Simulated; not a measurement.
# N8Ge6, r2SCAN: a self-consistent calculation at fixed positions

Program: an electronic-structure code (development build), plane waves with its own PAW datasets. The cell matches entry 1532511 of the Crystallography Open Database, at 1.003 times its volume per atom.

## Input

Lengths are in Å, energies in eV and positions fractional. Keys for the starting density, mixing and convergence are left out.

```yaml
crystal:
  lattice:
    - [-3.436203, 3.436203, 3.436203]
    - [3.436203, -3.436203, 3.436203]
    - [3.436203, 3.436203, -3.436203]
  atoms:
    - { symbol: "N", position: [0.5552, 0.5552, 0.5552] }
    - { symbol: "N", position: [0.4448, 0.5, 0.0] }
    - { symbol: "N", position: [0.5, 0.0, 0.9448] }
    - { symbol: "N", position: [0.0, 0.4448, 0.5] }
    - { symbol: "N", position: [0.9448, 0.5, 0.0] }
    - { symbol: "N", position: [0.0552, 0.0552, 0.0552] }
    - { symbol: "N", position: [0.0, 0.9448, 0.5] }
    - { symbol: "N", position: [0.5, 0.0, 0.4448] }
    - { symbol: Ge, position: [0.25, 0.125, 0.875] }
    - { symbol: Ge, position: [0.875, 0.25, 0.125] }
    - { symbol: Ge, position: [0.75, 0.375, 0.625] }
    - { symbol: Ge, position: [0.625, 0.75, 0.375] }
    - { symbol: Ge, position: [0.125, 0.875, 0.25] }
    - { symbol: Ge, position: [0.375, 0.625, 0.75] }
kpoints:
  mp_grid: { grid: [4, 4, 4], shift: [0.5, 0.5, 0.5] }
magnetization:
  spin_polarized: false
scf:
  occupations: { method: fermi_dirac }
  lower_state_search: "off"
hamiltonian:
  pseudopotentials: { kind: paw }
  xc: r2scan
basis:
  ecutwfc: 500
```

## Result

- Free energy: -28897.3251 eV per cell, -2064.0947 eV per atom (its zero depends on the PAW datasets)
- Energy extrapolated to zero smearing: -28897.3251 eV per cell
- Valence electrons: 124
- k-points at the start of the run: 6
- Spin: not polarised

Electrons near each atom are the smooth valence density's integral over a sphere (radii in Å: N 1.02, Ge 1.40). The spheres may overlap, only waves up to 11 Å⁻¹ are summed, and the values aren't ionic charges.

| Atom | Electrons |
|---|---|
| N 1 | 5.13 |
| N 2 | 5.13 |
| N 3 | 5.13 |
| N 4 | 5.13 |
| N 5 | 5.13 |
| N 6 | 5.13 |
| N 7 | 5.13 |
| N 8 | 5.13 |
| Ge 9 | 14.11 |
| Ge 10 | 14.11 |
| Ge 11 | 14.11 |
| Ge 12 | 14.11 |
| Ge 13 | 14.11 |
| Ge 14 | 14.11 |

Long-wave Fourier components of the smooth valence density, as the integral over the cell of the density times exp(-iG·r), in electrons:

| h k l | d, Å | Re | Im |
|---|---|---|---|
| 0 1 1 | 2.806 | 16.6 | -30.2 |
| 0 1 -2 | 2.806 | 16.6 | -30.2 |
| 0 2 -1 | 2.806 | -16.6 | -30.2 |
| 1 0 1 | 2.806 | 16.6 | -30.2 |
| 1 0 -2 | 2.806 | -16.6 | 30.2 |
| 1 1 0 | 2.806 | 16.6 | -30.2 |
| 1 1 -2 | 2.806 | -16.6 | 30.2 |
| 1 -2 0 | 2.806 | 16.6 | -30.2 |
| 1 -2 1 | 2.806 | -16.6 | 30.2 |
| 2 0 -1 | 2.806 | 16.6 | 30.2 |
| 2 -1 0 | 2.806 | -16.6 | -30.2 |
| 2 -1 -1 | 2.806 | -16.6 | -30.2 |
| 0 0 2 | 2.430 | 3.45 | 0.00 |
| 0 2 0 | 2.430 | 3.45 | 0.00 |

This state isn't known to be the ground state.
